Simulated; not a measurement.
# Si2Co2Tb, a composed functional: a self-consistent calculation at fixed positions

Program: an electronic-structure code (development build), plane waves with its own PAW datasets. The cell matches entry 1521866 of the Crystallography Open Database, at 1.035 times its volume per atom.

## Input

Lengths are in Å, energies in eV and positions fractional. Keys for the starting density, mixing and convergence are left out.

```yaml
crystal:
  lattice:
    - [-1.97034982, 1.97034982, 4.93902371]
    - [1.97034982, -1.97034982, 4.93902371]
    - [1.97034982, 1.97034982, -4.93902371]
  atoms:
    - { symbol: Si, position: [0.38, 0.38, 0.0] }
    - { symbol: Si, position: [0.62, 0.62, 0.0] }
    - { symbol: Co, position: [0.75, 0.25, 0.5] }
    - { symbol: Co, position: [0.25, 0.75, 0.5] }
    - { symbol: Tb, position: [0.0, 0.0, 0.0] }
kpoints:
  mp_grid: { grid: [5, 5, 6], shift: [0.0, 0.0, 0.0] }
magnetization:
  spin_polarized: false
scf:
  occupations: { method: fermi_dirac }
  lower_state_search: "off"
hamiltonian:
  pseudopotentials: { kind: paw }
  xc: { exchange: slater, correlation: vwn5 }
basis:
  ecutwfc: 420
```

## Result

- Free energy: -21077.3713 eV per cell, -4215.4743 eV per atom (its zero depends on the PAW datasets)
- Energy extrapolated to zero smearing: -21076.9345 eV per cell
- Valence electrons: 61
- k-points at the start of the run: 48
- Spin: not polarised

Electrons near each atom are the smooth valence density's integral over a sphere (radii in Å: Si 1.40, Co 1.39, Tb 1.40). The spheres may overlap, only waves up to 11 Å⁻¹ are summed, and the values aren't ionic charges.

| Atom | Electrons |
|---|---|
| Si 1 | 3.72 |
| Si 2 | 3.72 |
| Co 3 | 16.89 |
| Co 4 | 16.89 |
| Tb 5 | 16.95 |

Long-wave Fourier components of the smooth valence density, as its integral over the cell times exp(-iG·r), in electrons:

| h k l | d, Å | Re | Im |
|---|---|---|---|
| 1 1 -1 | 4.939 | -14.5 | 0.00 |
| 0 1 0 | 3.660 | 10.8 | 0.00 |
| 0 1 -1 | 3.660 | 10.8 | 0.00 |
| 1 0 0 | 3.660 | 10.8 | 0.00 |
| 1 0 -1 | 3.660 | 10.8 | 0.00 |
| 0 0 1 | 2.787 | -11.6 | 0.00 |
| 1 -1 0 | 2.787 | -11.6 | 0.00 |
| 1 2 -2 | 2.527 | 10.8 | 0.00 |
| 1 2 -1 | 2.527 | 10.8 | 0.00 |
| 2 1 -1 | 2.527 | 10.8 | 0.00 |
| 2 1 -2 | 2.527 | 10.8 | 0.00 |
| 2 2 -2 | 2.470 | 31.1 | 0.00 |
| 0 2 -1 | 2.427 | 31.9 | 0.00 |
| 1 1 0 | 2.427 | 31.9 | 0.00 |

This state isn't known to be the ground state.
